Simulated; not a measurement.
# Lu4H8, a composed functional: a self-consistent calculation at fixed positions

Program: an electronic-structure code (development build), plane waves with its own PAW datasets. The cell is a slab in vacuum. It was generated, and needn't be a real material.

## Input

Lengths are in Å, energies in eV and positions fractional. Keys for the starting density, mixing and convergence are left out.

```yaml
crystal:
  lattice:
    - [3.462316, 0.0, 0.0]
    - [1.751873, -3.097953, 0.0]
    - [0.0, 0.0, 27.4776386]
  atoms:
    - { symbol: Lu, position: [0.139816, 0.159493, 0.33789187] }
    - { symbol: Lu, position: [0.444971, 0.472513, 0.44149605] }
    - { symbol: Lu, position: [0.762449, 0.737688, 0.55334293] }
    - { symbol: Lu, position: [0.104085, 0.010702, 0.66379216] }
    - { symbol: H, position: [0.482409, 0.487569, 0.36209549] }
    - { symbol: H, position: [0.797863, 0.744516, 0.47053741] }
    - { symbol: H, position: [0.106474, 0.084233, 0.58060978] }
    - { symbol: H, position: [0.394828, 0.390866, 0.69065755] }
    - { symbol: H, position: [0.821714, 0.810652, 0.30934245] }
    - { symbol: H, position: [0.149641, 0.122998, 0.42054804] }
    - { symbol: H, position: [0.428152, 0.425237, 0.52650917] }
    - { symbol: H, position: [0.741309, 0.739806, 0.63330221] }
kpoints:
  mp_grid: { grid: [6, 6, 1], shift: [0.5, 0.5, 0.0] }
magnetization:
  spin_polarized: false
scf:
  occupations: { method: fermi_dirac }
  lower_state_search: "off"
hamiltonian:
  pseudopotentials: { kind: paw }
  xc: { exchange: { slater: 0.57, pbe: 0.43 }, correlation: pbe }
efield:
  axis: 3
  dipole_correction: true
  amplitude: -0.167
basis:
  ecutwfc: 420
```

## Result

- Free energy: -58324.6509 eV per cell, -4860.3876 eV per atom (its zero depends on the PAW datasets)
- Energy extrapolated to zero smearing: -58324.6019 eV per cell
- Valence electrons: 108
- k-points at the start of the run: 18
- Spin: not polarised

Electrons near each atom are the smooth valence density's integral over a sphere (radii in Å: Lu 1.40, H 0.66). The spheres may overlap, only waves up to 11 Å⁻¹ are summed, and the values aren't ionic charges.

| Atom | Electrons |
|---|---|
| Lu 1 | 22.94 |
| Lu 2 | 23.00 |
| Lu 3 | 22.96 |
| Lu 4 | 22.92 |
| H 5 | 0.68 |
| H 6 | 0.67 |
| H 7 | 0.66 |
| H 8 | 0.65 |
| H 9 | 0.65 |
| H 10 | 0.68 |
| H 11 | 0.66 |
| H 12 | 0.67 |

Long-wave Fourier components of the smooth valence density, as its integral over the cell times exp(-iG·r), in electrons:

| h k l | d, Å | Re | Im |
|---|---|---|---|
| 0 0 1 | 27.478 | -78.3 | -0.63 |
| 0 0 2 | 13.739 | 16.1 | 1.46 |
| 0 0 3 | 9.159 | 25.5 | -1.89 |
| 0 0 4 | 6.869 | -20.1 | 1.02 |
| 0 0 5 | 5.495 | -9.74 | 1.10 |
| 0 0 6 | 4.580 | 20.9 | -3.25 |
| 0 0 7 | 3.925 | 5.45 | 4.15 |
| 0 0 8 | 3.435 | -47.7 | -3.80 |
| 0 1 0 | 3.098 | 7.55 | -0.96 |
| 0 1 1 | 3.078 | -13.8 | 6.73 |
| 0 1 -1 | 3.078 | 21.2 | -17.7 |
| 0 0 9 | 3.053 | 68.7 | 3.37 |
| 1 1 0 | 3.031 | 4.92 | -18.4 |
| 0 1 2 | 3.022 | -1.17 | 0.56 |

This state isn't known to be the ground state.
